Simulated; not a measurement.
# LaNiO3, HSE06: a self-consistent calculation at fixed positions

Program: an electronic-structure code (development build), plane waves with its own PAW datasets. The cell is a known structure type with other elements put in, at an estimated volume. It was generated, and needn't be a real material.

## Input

Lengths are in Å, energies in eV and positions fractional. Keys for the starting density, mixing and convergence are left out.

```yaml
crystal:
  lattice:
    - [3.83555763, 0.0, 0.0]
    - [0.0, 3.83555763, 0.0]
    - [0.0, 0.0, 3.83555763]
  atoms:
    - { symbol: La, position: [0.5, 0.5, 0.5], spin: 0.0 }
    - { symbol: Ni, position: [0.0, 0.0, 0.0], spin: 2.0 }
    - { symbol: O, position: [0.5, 0.0, 0.0], spin: 0.0 }
    - { symbol: O, position: [0.0, 0.5, 0.0], spin: 0.0 }
    - { symbol: O, position: [0.0, 0.0, 0.5], spin: 0.0 }
kpoints:
  mp_grid: { grid: [5, 5, 5], shift: [0, 0, 0] }
magnetization:
  spin_polarized: true
scf:
  occupations: { method: fermi_dirac, width: 0.0185 }
hamiltonian:
  pseudopotentials: { kind: paw }
  xc: hse06
basis:
  ecutwfc: 420
```

## Result

- Free energy: -13797.3336 eV per cell, -2759.4667 eV per atom (its zero depends on the PAW datasets)
- Energy extrapolated to zero smearing: -13797.3333 eV per cell
- Valence electrons: 47
- k-points at the start of the run: 10
- Spin: collinear, with every site's spin moment under 0.01 μB

Electrons near each atom are the smooth valence density's integral over a sphere (radii in Å: La 1.40, Ni 1.38, O 0.95). The spheres may overlap, only waves up to 11 Å⁻¹ are summed, and the values aren't ionic charges.

| Atom | Electrons |
|---|---|
| La 1 | 7.98 |
| Ni 2 | 18.76 |
| O 3 | 5.72 |
| O 4 | 5.72 |
| O 5 | 5.72 |

Long-wave Fourier components of the smooth valence density, as its integral over the cell times exp(-iG·r), in electrons:

| h k l | d, Å | Re | Im |
|---|---|---|---|
| 0 0 1 | 3.836 | 14.3 | 0.00 |
| 0 1 0 | 3.836 | 14.3 | 0.00 |
| 1 0 0 | 3.836 | 14.3 | 0.00 |
| 0 1 1 | 2.712 | 11.8 | 0.00 |
| 0 1 -1 | 2.712 | 11.8 | 0.00 |
| 1 0 1 | 2.712 | 11.8 | 0.00 |
| 1 0 -1 | 2.712 | 11.8 | 0.00 |
| 1 1 0 | 2.712 | 11.8 | 0.00 |
| 1 -1 0 | 2.712 | 11.8 | 0.00 |
| 1 1 1 | 2.215 | -1.08 | 0.00 |
| 1 1 -1 | 2.215 | -1.08 | 0.00 |
| 1 -1 1 | 2.215 | -1.08 | 0.00 |
| 1 -1 -1 | 2.215 | -1.08 | 0.00 |
| 0 0 2 | 1.918 | 19.7 | 0.00 |

A later search on this cell and these settings reached a state 90 meV per atom lower, so the state above isn't the ground state.
